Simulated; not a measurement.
# Fe2I3Sr, a composed functional: a self-consistent calculation at fixed positions

Program: an electronic-structure code (development build), plane waves with its own PAW datasets. The cell is a crystal's, with a point defect. It was generated, and needn't be a real material.

## Input

Lengths are in Å, energies in eV and positions fractional. Keys for the starting density, mixing and convergence are left out.

```yaml
crystal:
  lattice:
    - [5.88637, 3.410692, -0.031652]
    - [-1.988804, 3.456904, 0.007302]
    - [-0.032542, -0.0047, 6.654455]
  atoms:
    - { symbol: Fe, position: [0.00158, 0.99966, 0.032286] }
    - { symbol: Fe, position: [0.4732, 0.419545, 0.999962] }
    - { symbol: I, position: [0.198172, 0.485445, 0.242236] }
    - { symbol: I, position: [0.705869, 0.027387, 0.210667] }
    - { symbol: I, position: [0.325905, 0.864058, 0.703553] }
    - { symbol: Sr, position: [0.797713, 0.484193, 0.756538] }
kpoints:
  mp_grid: { grid: [3, 5, 3], shift: [0.0, 0.0, 0.5] }
magnetization:
  spin_polarized: false
scf:
  occupations: { method: fermi_dirac, width: 0.0204 }
  lower_state_search: "off"
hamiltonian:
  pseudopotentials: { kind: paw }
  xc: { exchange: r2scan, correlation: pbe }
total_charge: 1
basis:
  ecutwfc: 500
```

## Result

- Free energy: -35113.6184 eV per cell, -5852.2697 eV per atom (its zero depends on the PAW datasets)
- Energy extrapolated to zero smearing: -35113.6170 eV per cell
- Valence electrons: 92
- k-points at the start of the run: 23
- Spin: not polarised

Electrons near each atom are the smooth valence density's integral over a sphere (radii in Å: Fe 1.40, I 1.40, Sr 1.40). The spheres may overlap, only waves up to 11 Å⁻¹ are summed, and the values aren't ionic charges.

| Atom | Electrons |
|---|---|
| Fe 1 | 15.47 |
| Fe 2 | 15.30 |
| I 3 | 15.08 |
| I 4 | 15.15 |
| I 5 | 15.01 |
| Sr 6 | 7.97 |

Long-wave Fourier components of the smooth valence density, as its integral over the cell times exp(-iG·r), in electrons:

| h k l | d, Å | Re | Im |
|---|---|---|---|
| 1 0 0 | 6.803 | -3.63 | -8.16 |
| 0 0 1 | 6.654 | 29.8 | -10.1 |
| 1 0 -1 | 4.779 | -3.60 | 11.4 |
| 1 0 1 | 4.735 | 5.97 | -3.49 |
| 0 1 0 | 3.988 | 3.75 | -0.82 |
| 1 1 0 | 3.445 | 19.3 | 13.4 |
| 1 -1 0 | 3.436 | 3.45 | 9.42 |
| 0 1 1 | 3.426 | -9.39 | -9.09 |
| 0 1 -1 | 3.415 | 11.6 | -8.69 |
| 2 0 0 | 3.401 | -5.35 | 3.29 |
| 0 0 2 | 3.327 | -11.8 | -16.6 |
| 1 -1 -1 | 3.063 | -1.68 | 6.42 |
| 1 1 -1 | 3.061 | -14.1 | 7.13 |
| 1 1 1 | 3.058 | 51.7 | 18.2 |

This state isn't known to be the ground state.
